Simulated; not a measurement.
# RhRu, HSE06: a self-consistent calculation at fixed positions

Program: an electronic-structure code (development build), plane waves with its own PAW datasets. The cell is a known structure type with other elements put in, then strained and with its atoms displaced. It was generated, and needn't be a real material.

## Input

Lengths are in Å, energies in eV and positions fractional. Keys for the starting density, mixing and convergence are left out.

```yaml
crystal:
  lattice:
    - [3.107223, -0.004874, -0.019746]
    - [-0.004874, 3.083612, -0.006228]
    - [-0.019746, -0.006228, 3.107552]
  atoms:
    - { symbol: Rh, position: [0.497868, 0.50267, 0.543427] }
    - { symbol: Ru, position: [0.008852, 0.013026, 0.959135] }
kpoints:
  mp_grid: { grid: [4, 4, 4], shift: [0, 0, 0] }
magnetization:
  spin_polarized: false
scf:
  occupations: { method: gaussian, width: 0.133 }
hamiltonian:
  pseudopotentials: { kind: paw }
  xc: hse06
basis:
  ecutwfc: 420
```

## Result

The hybrid ran on the mesh above. Its free energy and density were then corrected to a 6×6×6 mesh, by adding the change that a PBE run showed between the two meshes.

- Free energy: -12283.6153 eV per cell, -6141.8076 eV per atom (its zero depends on the PAW datasets)
- Valence electrons: 33
- k-points at the start of the run: 36
- Spin: not polarised

Electrons near each atom are the smooth valence density's integral over a sphere (radii in Å: Rh 1.40, Ru 1.40). The spheres may overlap, only waves up to 11 Å⁻¹ are summed, and the values aren't ionic charges.

| Atom | Electrons |
|---|---|
| Rh 1 | 16.42 |
| Ru 2 | 15.12 |

Long-wave Fourier components of the smooth valence density, as its integral over the cell times exp(-iG·r), in electrons:

| h k l | d, Å | Re | Im |
|---|---|---|---|
| 0 0 1 | 3.107 | -1.02 | 5.55 |
| 1 0 0 | 3.107 | -1.13 | -0.71 |
| 0 1 0 | 3.084 | -1.14 | -0.63 |
| 1 0 -1 | 2.211 | 13.7 | 0.11 |
| 0 1 -1 | 2.193 | 13.6 | -0.27 |
| 1 -1 0 | 2.192 | 14.2 | 0.40 |
| 1 1 0 | 2.185 | 14.1 | -0.93 |
| 0 1 1 | 2.184 | 13.7 | -1.01 |
| 1 0 1 | 2.183 | 13.7 | -0.63 |
| 1 1 -1 | 1.798 | -0.97 | -3.27 |
| 1 -1 -1 | 1.796 | -0.68 | -2.72 |
| 1 -1 1 | 1.786 | -0.83 | 2.61 |
| 1 1 1 | 1.778 | -0.63 | 2.02 |
| 0 0 2 | 1.554 | 6.50 | -0.49 |

This state isn't known to be the ground state.
